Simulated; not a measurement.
# Mn11CuRh, PBE: a self-consistent calculation at fixed positions

Program: an electronic-structure code (development build), plane waves with its own PAW datasets. The cell is a crystal's, with a point defect. It was generated, and needn't be a real material.

## Input

Lengths are in Å, energies in eV and positions fractional. Keys for the starting density, mixing and convergence are left out.

```yaml
crystal:
  lattice:
    - [0.002829, 0.004427, 4.543919]
    - [4.133565, -4.142355, 2.270504]
    - [4.130695, 4.142314, -2.265351]
  atoms:
    - { symbol: Mn, position: [0.505378, 0.765214, 0.763963] }
    - { symbol: Cu, position: [0.279351, 0.21591, 0.779155] }
    - { symbol: Mn, position: [0.517119, 0.225315, 0.238991] }
    - { symbol: Mn, position: [0.714025, 0.770786, 0.205287] }
    - { symbol: Mn, position: [0.510127, 0.004491, 0.494776] }
    - { symbol: Mn, position: [0.493778, 0.500605, 0.011205] }
    - { symbol: Mn, position: [0.991434, 0.006235, 0.499605] }
    - { symbol: Mn, position: [0.017177, 0.501028, 0.006441] }
    - { symbol: Rh, position: [0.024236, 0.009579, 0.009925] }
    - { symbol: Mn, position: [0.994319, 0.342989, 0.347302] }
    - { symbol: Mn, position: [0.319387, 0.664774, 0.35192] }
    - { symbol: Mn, position: [0.993985, 0.658508, 0.643791] }
    - { symbol: Mn, position: [0.646941, 0.349981, 0.651475] }
kpoints:
  mp_grid: { grid: [5, 3, 3], shift: [0.0, 0.0, 0.5] }
magnetization:
  spin_polarized: false
scf:
  occupations: { method: fermi_dirac }
  lower_state_search: "off"
hamiltonian:
  pseudopotentials: { kind: paw }
  xc: pbe
basis:
  ecutwfc: 420
```

## Result

- Free energy: -55912.0594 eV per cell, -4300.9276 eV per atom (its zero depends on the PAW datasets)
- Energy extrapolated to zero smearing: -55911.7188 eV per cell
- Valence electrons: 201
- k-points at the start of the run: 23
- Spin: not polarised

Electrons near each atom are the smooth valence density's integral over a sphere (radii in Å: Mn 1.40, Cu 1.40, Rh 1.40). The spheres may overlap, only waves up to 11 Å⁻¹ are summed, and the values aren't ionic charges.

| Atom | Electrons |
|---|---|
| Mn 1 | 15.03 |
| Cu 2 | 19.09 |
| Mn 3 | 15.21 |
| Mn 4 | 15.09 |
| Mn 5 | 15.42 |
| Mn 6 | 15.40 |
| Mn 7 | 15.47 |
| Mn 8 | 15.39 |
| Rh 9 | 15.96 |
| Mn 10 | 14.92 |
| Mn 11 | 14.95 |
| Mn 12 | 14.84 |
| Mn 13 | 14.85 |

Long-wave Fourier components of the smooth valence density, as its integral over the cell times exp(-iG·r), in electrons:

| h k l | d, Å | Re | Im |
|---|---|---|---|
| 0 1 0 | 5.853 | -5.84 | -4.61 |
| 0 0 1 | 5.852 | -8.06 | 1.11 |
| 0 1 -1 | 4.144 | -21.7 | -0.93 |
| 0 1 1 | 4.132 | -15.3 | 0.53 |
| 1 0 0 | 3.988 | -5.21 | -5.20 |
| 1 1 0 | 3.984 | -6.68 | -0.18 |
| 1 1 -1 | 3.981 | -7.91 | 2.35 |
| 1 0 -1 | 3.980 | -8.58 | -1.56 |
| 0 2 0 | 2.926 | -7.75 | -6.59 |
| 0 0 2 | 2.926 | -3.25 | -2.99 |
| 1 0 1 | 2.875 | 11.5 | -5.98 |
| 1 -1 0 | 2.873 | 9.98 | -1.66 |
| 1 1 1 | 2.871 | 5.87 | -9.03 |
| 1 2 -1 | 2.870 | 13.5 | -2.66 |

This state isn't known to be the ground state.
